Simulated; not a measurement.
# Pd2Br4, r2SCAN: a self-consistent calculation at fixed positions

Program: an electronic-structure code (development build), plane waves with its own PAW datasets. The cell is a known structure type with other elements put in, at an estimated volume. It was generated, and needn't be a real material.

## Input

Lengths are in Å, energies in eV and positions fractional. Keys for the starting density, mixing and convergence are left out.

```yaml
crystal:
  lattice:
    - [4.016634, 0.0, 0.0]
    - [0.0, 3.521143, 0.0]
    - [0.0, 0.0, 11.59658]
  atoms:
    - { symbol: Pd, position: [0.0, 0.5, 0.0] }
    - { symbol: Pd, position: [0.5, 0.0, 0.5] }
    - { symbol: Br, position: [0.173, 0.0, 0.132] }
    - { symbol: Br, position: [0.327, 0.5, 0.632] }
    - { symbol: Br, position: [0.673, 0.5, 0.368] }
    - { symbol: Br, position: [0.827, 0.0, 0.868] }
kpoints:
  mp_grid: { grid: [5, 5, 2], shift: [0.0, 0.5, 0.0] }
magnetization:
  spin_polarized: false
scf:
  occupations: { method: gaussian, width: 0.0834 }
  lower_state_search: "off"
hamiltonian:
  pseudopotentials: { kind: paw }
  xc: r2scan
basis:
  ecutwfc: 500
```

## Result

- Free energy: -25145.3453 eV per cell, -4190.8909 eV per atom (its zero depends on the PAW datasets)
- Energy extrapolated to zero smearing: -25145.3453 eV per cell
- Valence electrons: 64
- k-points at the start of the run: 18
- Spin: not polarised

Electrons near each atom are the smooth valence density's integral over a sphere (radii in Å: Pd 1.40, Br 1.40). The spheres may overlap, only waves up to 11 Å⁻¹ are summed, and the values aren't ionic charges.

| Atom | Electrons |
|---|---|
| Pd 1 | 17.35 |
| Pd 2 | 17.35 |
| Br 3 | 6.15 |
| Br 4 | 6.15 |
| Br 5 | 6.15 |
| Br 6 | 6.15 |

Long-wave Fourier components of the smooth valence density, as the integral over the cell of the density times exp(-iG·r), in electrons:

| h k l | d, Å | Re | Im |
|---|---|---|---|
| 0 0 2 | 5.798 | 29.7 | 0.00 |
| 1 0 1 | 3.795 | 31.8 | 0.00 |
| 1 0 -1 | 3.795 | 31.8 | 0.00 |
| 0 1 1 | 3.369 | -15.9 | 0.00 |
| 0 1 -1 | 3.369 | -15.9 | 0.00 |
| 1 0 2 | 3.302 | -11.4 | 0.00 |
| 1 0 -2 | 3.302 | 11.4 | 0.00 |
| 0 0 4 | 2.899 | 12.2 | 0.00 |
| 1 0 3 | 2.785 | 18.2 | 0.00 |
| 1 0 -3 | 2.785 | 18.2 | 0.00 |
| 1 1 0 | 2.648 | -16.9 | 0.00 |
| 1 -1 0 | 2.648 | -16.9 | 0.00 |
| 0 1 3 | 2.603 | -27.3 | 0.00 |
| 0 1 -3 | 2.603 | -27.3 | 0.00 |

This state isn't known to be the ground state.
